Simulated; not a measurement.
# Ba4O12Cr4, PBE +U: a self-consistent calculation at fixed positions

Program: an electronic-structure code (development build), plane waves with its own PAW datasets. The cell is a known structure type with other elements put in, at an estimated volume. It was generated, and needn't be a real material.

## Input

Lengths are in Å, energies in eV and positions fractional. Keys for the starting density, mixing and convergence are left out.

```yaml
crystal:
  lattice:
    - [11.23997303, 0.0, 0.0]
    - [-2.80999326, 4.86705171, 0.0]
    - [0.0, 0.0, 4.79859607]
  atoms:
    - { symbol: Ba, position: [0.16665, 0.6667, 0.25] }
    - { symbol: Ba, position: [0.66665, 0.6667, 0.25] }
    - { symbol: Ba, position: [0.3333, 0.3333, 0.75] }
    - { symbol: Ba, position: [0.8333, 0.3333, 0.75] }
    - { symbol: O, position: [0.075, 0.85, 0.725] }
    - { symbol: O, position: [0.575, 0.85, 0.725] }
    - { symbol: O, position: [0.15, 0.15, 0.225] }
    - { symbol: O, position: [0.65, 0.15, 0.225] }
    - { symbol: O, position: [0.075, 0.3, 0.725] }
    - { symbol: O, position: [0.575, 0.3, 0.725] }
    - { symbol: O, position: [0.425, 0.15, 0.225] }
    - { symbol: O, position: [0.925, 0.15, 0.225] }
    - { symbol: O, position: [0.35, 0.85, 0.725] }
    - { symbol: O, position: [0.85, 0.85, 0.725] }
    - { symbol: O, position: [0.425, 0.7, 0.225] }
    - { symbol: O, position: [0.925, 0.7, 0.225] }
    - { symbol: Cr, position: [0.0, 0.0, 0.0275] }
    - { symbol: Cr, position: [0.5, 0.0, 0.0275] }
    - { symbol: Cr, position: [0.0, 0.0, 0.5275] }
    - { symbol: Cr, position: [0.5, 0.0, 0.5275] }
kpoints:
  mp_grid: { grid: [2, 4, 4], shift: [0.5, 0.0, 0.5] }
magnetization:
  spin_polarized: true
scf:
  occupations: { method: fermi_dirac }
hamiltonian:
  pseudopotentials: { kind: paw }
  xc: pbe
  hubbard:
    projectors: all-electron-ortho-atomic
    sites: [{ species: Cr, l: d, u_eff: 4.98 }]
basis:
  ecutwfc: 420
```

## Result

- Free energy: -44115.6882 eV per cell, -2205.7844 eV per atom (its zero depends on the PAW datasets)
- Energy extrapolated to zero smearing: -44115.6699 eV per cell
- Valence electrons: 168
- k-points at the start of the run: 16
- Spin: collinear
- Total spin moment of the cell: about 8.0 μB

Electrons near each atom are the smooth valence density's integral over a sphere (radii in Å: Ba 1.40, O 0.95, Cr 1.40). The spheres may overlap, only waves up to 11 Å⁻¹ are summed, and the values aren't ionic charges. The spin moments are the program's own, from other spheres that don't overlap.

| Atom | Electrons | Spin moment, μB |
|---|---|---|
| Ba 1 | 7.38 | 0.00 |
| Ba 2 | 7.38 | 0.00 |
| Ba 3 | 7.38 | 0.00 |
| Ba 4 | 7.38 | 0.00 |
| O 5 | 5.77 | -0.03 |
| O 6 | 5.77 | -0.03 |
| O 7 | 5.77 | -0.03 |
| O 8 | 5.77 | -0.03 |
| O 9 | 5.77 | -0.03 |
| O 10 | 5.77 | -0.03 |
| O 11 | 5.77 | -0.03 |
| O 12 | 5.77 | -0.03 |
| O 13 | 5.77 | -0.03 |
| O 14 | 5.77 | -0.03 |
| O 15 | 5.77 | -0.03 |
| O 16 | 5.77 | -0.03 |
| Cr 17 | 15.64 | 1.57 |
| Cr 18 | 15.64 | 1.57 |
| Cr 19 | 15.64 | 1.57 |
| Cr 20 | 15.64 | 1.57 |

Long-wave Fourier components of the smooth valence density, as its integral over the cell times exp(-iG·r), in electrons:

| h k l | d, Å | Re | Im |
|---|---|---|---|
| 0 1 0 | 4.867 | 52.6 | 0.00 |
| 2 -1 0 | 4.867 | 52.6 | 0.00 |
| 2 0 0 | 4.867 | 52.6 | 0.00 |
| 0 1 1 | 3.417 | 1.96 | -2.09 |
| 0 1 -1 | 3.417 | -1.96 | -2.08 |
| 2 -1 1 | 3.417 | 1.96 | -2.08 |
| 2 -1 -1 | 3.417 | -1.96 | -2.09 |
| 2 0 1 | 3.417 | -1.92 | 2.03 |
| 2 0 -1 | 3.417 | 1.92 | 2.04 |
| 2 -2 0 | 2.810 | 31.6 | 0.00 |
| 2 1 0 | 2.810 | 31.8 | 0.00 |
| 4 -1 0 | 2.810 | 31.8 | 0.01 |
| 0 2 0 | 2.433 | 5.56 | 0.00 |
| 4 -2 0 | 2.433 | 5.57 | 0.00 |

This state isn't known to be the ground state.
